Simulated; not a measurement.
# La2SnMgO6, a composed functional: a self-consistent calculation at fixed positions

Program: an electronic-structure code (development build), plane waves with its own PAW datasets. The cell is a known structure type with other elements put in, then strained and with its atoms displaced. It was generated, and needn't be a real material.

## Input

Lengths are in Å, energies in eV and positions fractional. Keys for the starting density, mixing and convergence are left out.

```yaml
crystal:
  lattice:
    - [2.981217, 1.565641, 4.599063]
    - [-2.752386, 1.545815, 4.464212]
    - [0.097246, -3.365365, 4.622575]
  atoms:
    - { symbol: La, position: [0.78378, 0.72696, 0.755668] }
    - { symbol: Sn, position: [0.467736, 0.532751, 0.526499] }
    - { symbol: Mg, position: [0.978181, 0.004355, 0.007529] }
    - { symbol: O, position: [0.681411, 0.263508, 0.785355] }
    - { symbol: O, position: [0.78251, 0.698766, 0.27344] }
    - { symbol: O, position: [0.237851, 0.803279, 0.651023] }
    - { symbol: O, position: [0.208097, 0.314817, 0.726284] }
    - { symbol: O, position: [0.756147, 0.195286, 0.298049] }
    - { symbol: O, position: [0.327047, 0.715731, 0.207833] }
    - { symbol: La, position: [0.274538, 0.245951, 0.242354] }
kpoints:
  mp_grid: { grid: [4, 4, 4], shift: [0.0, 0.0, 0.0] }
magnetization:
  spin_polarized: false
scf:
  occupations: { method: fermi_dirac }
  lower_state_search: "off"
hamiltonian:
  pseudopotentials: { kind: paw }
  xc: { exchange: r2scan, correlation: pbe }
basis:
  ecutwfc: 500
```

## Result

- Free energy: -23915.7516 eV per cell, -2391.5752 eV per atom (its zero depends on the PAW datasets)
- Energy extrapolated to zero smearing: -23915.7516 eV per cell
- Valence electrons: 82
- k-points at the start of the run: 36
- Spin: not polarised

Electrons near each atom are the smooth valence density's integral over a sphere (radii in Å: La 1.40, Sn 1.40, Mg 1.40, O 0.95). The spheres may overlap, only waves up to 11 Å⁻¹ are summed, and the values aren't ionic charges.

| Atom | Electrons |
|---|---|
| La 1 | 8.09 |
| Sn 2 | 14.29 |
| Mg 3 | 9.65 |
| O 4 | 5.81 |
| O 5 | 5.81 |
| O 6 | 6.09 |
| O 7 | 5.86 |
| O 8 | 5.73 |
| O 9 | 5.78 |
| La 10 | 8.08 |

Long-wave Fourier components of the smooth valence density, as its integral over the cell times exp(-iG·r), in electrons:

| h k l | d, Å | Re | Im |
|---|---|---|---|
| 1 0 0 | 4.703 | -3.46 | -0.76 |
| 0 0 1 | 4.684 | -5.44 | 0.50 |
| 1 1 1 | 4.556 | -4.68 | 1.76 |
| 0 1 0 | 4.554 | -4.69 | 1.87 |
| 1 0 1 | 4.118 | 14.7 | 5.20 |
| 0 1 1 | 3.976 | 15.1 | -6.53 |
| 1 1 0 | 3.923 | 15.8 | 2.74 |
| 1 -1 0 | 2.864 | 12.9 | 3.36 |
| 1 1 2 | 2.857 | 14.9 | -6.37 |
| 1 0 -1 | 2.856 | 11.0 | 3.31 |
| 2 1 1 | 2.845 | 13.7 | 0.99 |
| 0 1 -1 | 2.836 | 11.4 | -0.62 |
| 1 2 1 | 2.733 | 12.5 | -2.63 |
| 2 0 1 | 2.478 | 13.0 | 0.97 |

This state isn't known to be the ground state.
